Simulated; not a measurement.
# Au2S2K2, PBE: a self-consistent calculation at fixed positions

Program: an electronic-structure code (development build), plane waves with its own PAW datasets. The cell is a known structure type with other elements put in, at an estimated volume. It was generated, and needn't be a real material.

## Input

Lengths are in Å, energies in eV and positions fractional. Keys for the starting density, mixing and convergence are left out.

```yaml
crystal:
  lattice:
    - [4.385609, 0.0, 0.0]
    - [0.0, 4.385609, 0.0]
    - [0.0, 0.0, 7.36433]
  atoms:
    - { symbol: Au, position: [0.0, 0.0, 0.0] }
    - { symbol: Au, position: [0.5, 0.5, 0.0] }
    - { symbol: S, position: [0.0, 0.5, 0.2158] }
    - { symbol: S, position: [0.5, 0.0, 0.7842] }
    - { symbol: K, position: [0.0, 0.5, 0.6579] }
    - { symbol: K, position: [0.5, 0.0, 0.3421] }
kpoints:
  mp_grid: { grid: [4, 4, 3], shift: [0.0, 0.0, 0.0] }
magnetization:
  spin_polarized: false
scf:
  occupations: { method: fermi_dirac }
  lower_state_search: "off"
hamiltonian:
  pseudopotentials: { kind: paw }
  xc: pbe
basis:
  ecutwfc: 420
```

## Result

- Free energy: -31180.7633 eV per cell, -5196.7939 eV per atom (its zero depends on the PAW datasets)
- Energy extrapolated to zero smearing: -31180.7551 eV per cell
- Valence electrons: 68
- k-points at the start of the run: 12
- Spin: not polarised

Electrons near each atom are the smooth valence density's integral over a sphere (radii in Å: Au 1.40, S 1.32, K 1.40). The spheres may overlap, only waves up to 11 Å⁻¹ are summed, and the values aren't ionic charges.

| Atom | Electrons |
|---|---|
| Au 1 | 17.76 |
| Au 2 | 17.76 |
| S 3 | 5.24 |
| S 4 | 5.24 |
| K 5 | 7.88 |
| K 6 | 7.88 |

Long-wave Fourier components of the smooth valence density, as the integral over the cell of the density times exp(-iG·r), in electrons:

| h k l | d, Å | Re | Im |
|---|---|---|---|
| 0 0 1 | 7.364 | 28.5 | 0.00 |
| 0 1 1 | 3.768 | 0.00 | -3.00 |
| 0 1 -1 | 3.768 | 0.00 | 3.00 |
| 1 0 1 | 3.768 | 0.00 | 3.00 |
| 1 0 -1 | 3.768 | 0.00 | -3.00 |
| 0 0 2 | 3.682 | 15.9 | 0.00 |
| 1 1 0 | 3.101 | 8.17 | 0.00 |
| 1 -1 0 | 3.101 | 8.17 | 0.00 |
| 1 1 1 | 2.858 | 26.9 | 0.00 |
| 1 1 -1 | 2.858 | 26.9 | 0.00 |
| 1 -1 1 | 2.858 | 26.9 | 0.00 |
| 1 -1 -1 | 2.858 | 26.9 | 0.00 |
| 0 1 2 | 2.820 | 0.00 | 10.5 |
| 0 1 -2 | 2.820 | 0.00 | -10.5 |

This state isn't known to be the ground state.
